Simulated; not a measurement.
# Cu4O8Cs4, PBE +U: a self-consistent calculation at fixed positions

Program: an electronic-structure code (development build), plane waves with its own PAW datasets. The cell matches entry 1527507 of the Crystallography Open Database, at 1.031 times its volume per atom.

## Input

Lengths are in Å, energies in eV and positions fractional. Keys for the starting density, mixing and convergence are left out.

```yaml
crystal:
  lattice:
    - [2.63679535, 6.15757381, -5.48574664]
    - [2.63679535, -6.15757381, 0.0]
    - [2.63679535, 6.15757381, 5.48574664]
  atoms:
    - { symbol: Cu, position: [0.375, 0.0, 0.625] }
    - { symbol: Cu, position: [0.875, 0.0, 0.125] }
    - { symbol: Cu, position: [0.125, 0.0, 0.875] }
    - { symbol: Cu, position: [0.625, 0.0, 0.375] }
    - { symbol: O, position: [0.0515, 0.897, 0.0515] }
    - { symbol: O, position: [0.5515, 0.897, 0.5515] }
    - { symbol: O, position: [0.1985, 0.103, 0.6985] }
    - { symbol: O, position: [0.6985, 0.103, 0.1985] }
    - { symbol: O, position: [0.4485, 0.103, 0.4485] }
    - { symbol: O, position: [0.9485, 0.103, 0.9485] }
    - { symbol: O, position: [0.3015, 0.897, 0.8015] }
    - { symbol: O, position: [0.8015, 0.897, 0.3015] }
    - { symbol: Cs, position: [0.0345, 0.681, 0.2845] }
    - { symbol: Cs, position: [0.5345, 0.681, 0.7845] }
    - { symbol: Cs, position: [0.4655, 0.319, 0.2155] }
    - { symbol: Cs, position: [0.9655, 0.319, 0.7155] }
kpoints:
  mp_grid: { grid: [3, 4, 3], shift: [0.5, 0.0, 0.5] }
magnetization:
  spin_polarized: true
scf:
  occupations: { method: cold, width: 0.0539 }
hamiltonian:
  pseudopotentials: { kind: paw }
  xc: pbe
  hubbard:
    projectors: all-electron-ortho-atomic
    sites: [{ species: Cu, l: d, u_eff: 5.8 }]
basis:
  ecutwfc: 420
```

## Result

- Free energy: -53713.2641 eV per cell, -3357.0790 eV per atom (its zero depends on the PAW datasets)
- Energy extrapolated to zero smearing: -53713.2641 eV per cell
- Valence electrons: 160
- k-points at the start of the run: 14
- Spin: collinear, with every site's spin moment under 0.01 μB

Electrons near each atom are the smooth valence density's integral over a sphere (radii in Å: Cu 1.40, O 0.95, Cs 1.40). The spheres may overlap, only waves up to 11 Å⁻¹ are summed, and the values aren't ionic charges.

| Atom | Electrons |
|---|---|
| Cu 1 | 19.61 |
| Cu 2 | 19.61 |
| Cu 3 | 19.61 |
| Cu 4 | 19.61 |
| O 5 | 5.57 |
| O 6 | 5.57 |
| O 7 | 5.57 |
| O 8 | 5.57 |
| O 9 | 5.57 |
| O 10 | 5.57 |
| O 11 | 5.57 |
| O 12 | 5.57 |
| Cs 13 | 6.70 |
| Cs 14 | 6.70 |
| Cs 15 | 6.70 |
| Cs 16 | 6.70 |

Long-wave Fourier components of the smooth valence density, as its integral over the cell times exp(-iG·r), in electrons:

| h k l | d, Å | Re | Im |
|---|---|---|---|
| 1 -1 1 | 6.158 | 65.2 | 0.00 |
| 0 1 0 | 4.848 | 92.8 | 0.00 |
| 1 0 1 | 4.848 | 92.8 | 0.00 |
| 0 1 -2 | 4.096 | 14.8 | 0.00 |
| 2 -1 0 | 4.096 | -14.8 | 0.00 |
| 1 -1 -1 | 3.633 | 15.2 | 0.00 |
| 1 1 -1 | 3.633 | -15.2 | 0.00 |
| 0 0 2 | 3.633 | -15.2 | 0.00 |
| 2 0 0 | 3.633 | 15.2 | 0.00 |
| 1 -2 1 | 3.239 | 59.1 | 0.00 |
| 2 -1 2 | 3.239 | 59.1 | 0.00 |
| 2 -2 2 | 3.079 | 24.7 | 0.00 |
| 0 2 -2 | 2.789 | 2.72 | 0.00 |
| 2 -2 0 | 2.789 | -2.72 | 0.00 |

This state isn't known to be the ground state.
